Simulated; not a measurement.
# Ba4Bi2Sb2O12, r2SCAN: a self-consistent calculation at fixed positions

Program: an electronic-structure code (development build), plane waves with its own PAW datasets. The cell is a slab in vacuum. It was generated, and needn't be a real material.

## Input

Lengths are in Å, energies in eV and positions fractional. Keys for the starting density, mixing and convergence are left out.

```yaml
crystal:
  lattice:
    - [6.041584, 0.0, 0.0]
    - [-2.860009, 5.278299, 0.0]
    - [0.0, 0.0, 25.50220888]
  atoms:
    - { symbol: Ba, position: [0.38027, 0.663813, 0.37773648] }
    - { symbol: Ba, position: [0.705078, 0.292779, 0.57760085] }
    - { symbol: Ba, position: [0.994677, 0.964599, 0.47068643] }
    - { symbol: Ba, position: [0.331596, 0.558237, 0.67741138] }
    - { symbol: Bi, position: [0.971105, 0.929753, 0.32258862] }
    - { symbol: Bi, position: [0.356808, 0.570258, 0.5177871] }
    - { symbol: Sb, position: [0.743527, 0.283525, 0.42170579] }
    - { symbol: Sb, position: [0.028408, 0.965222, 0.61748636] }
    - { symbol: O, position: [0.576445, 0.018895, 0.47460914] }
    - { symbol: O, position: [0.875288, 0.667572, 0.66706405] }
    - { symbol: O, position: [0.836587, 0.594474, 0.36044719] }
    - { symbol: O, position: [0.132458, 0.199245, 0.5665178] }
    - { symbol: O, position: [0.374889, 0.116385, 0.38409717] }
    - { symbol: O, position: [0.702914, 0.753591, 0.57186045] }
    - { symbol: O, position: [0.531548, 0.446484, 0.45755568] }
    - { symbol: O, position: [0.907336, 0.127609, 0.66403151] }
    - { symbol: O, position: [0.027657, 0.503824, 0.45132951] }
    - { symbol: O, position: [0.308632, 0.098275, 0.65788755] }
    - { symbol: O, position: [0.805321, 0.053793, 0.37968454] }
    - { symbol: O, position: [0.17735, 0.707372, 0.57854914] }
kpoints:
  mp_grid: { grid: [4, 4, 1], shift: [0.5, 0.5, 0.0] }
magnetization:
  spin_polarized: false
scf:
  occupations: { method: fermi_dirac }
hamiltonian:
  pseudopotentials: { kind: paw }
  xc: r2scan
basis:
  ecutwfc: 500
efield:
  axis: 3
  dipole_correction: true
```

## Result

- Free energy: -68503.9177 eV per cell, -3425.1959 eV per atom (its zero depends on the PAW datasets)
- Energy extrapolated to zero smearing: -68503.7688 eV per cell
- Valence electrons: 172
- k-points at the start of the run: 8
- Spin: not polarised

Electrons near each atom are the smooth valence density's integral over a sphere (radii in Å: Ba 1.40, Bi 1.40, Sb 1.40, O 0.95). The spheres may overlap, only waves up to 11 Å⁻¹ are summed, and the values aren't ionic charges.

| Atom | Electrons |
|---|---|
| Ba 1 | 7.39 |
| Ba 2 | 7.34 |
| Ba 3 | 7.37 |
| Ba 4 | 7.29 |
| Bi 5 | 12.90 |
| Bi 6 | 12.70 |
| Sb 7 | 14.03 |
| Sb 8 | 14.42 |
| O 9 | 5.70 |
| O 10 | 5.55 |
| O 11 | 5.66 |
| O 12 | 5.85 |
| O 13 | 5.56 |
| O 14 | 5.66 |
| O 15 | 5.68 |
| O 16 | 5.68 |
| O 17 | 5.86 |
| O 18 | 5.75 |
| O 19 | 5.84 |
| O 20 | 5.60 |

Long-wave Fourier components of the smooth valence density, as its integral over the cell times exp(-iG·r), in electrons:

| h k l | d, Å | Re | Im |
|---|---|---|---|
| 0 0 1 | 25.502 | -131 | 2.40 |
| 0 0 2 | 12.751 | 41.3 | -0.64 |
| 0 0 3 | 8.501 | 26.9 | -4.88 |
| 0 0 4 | 6.376 | -37.6 | 9.06 |
| 1 0 0 | 5.312 | 19.3 | 6.15 |
| 0 1 0 | 5.278 | 10.2 | 2.32 |
| 1 0 1 | 5.200 | 5.27 | -1.63 |
| 1 0 -1 | 5.200 | -22.7 | -8.01 |
| 1 -1 0 | 5.174 | 16.6 | 0.54 |
| 0 1 1 | 5.169 | -3.99 | -1.14 |
| 0 1 -1 | 5.169 | -1.88 | 3.70 |
| 0 0 5 | 5.100 | 11.5 | -7.54 |
| 1 -1 1 | 5.071 | -10.2 | 4.20 |
| 1 -1 -1 | 5.071 | -3.89 | -10.3 |

This state isn't known to be the ground state.
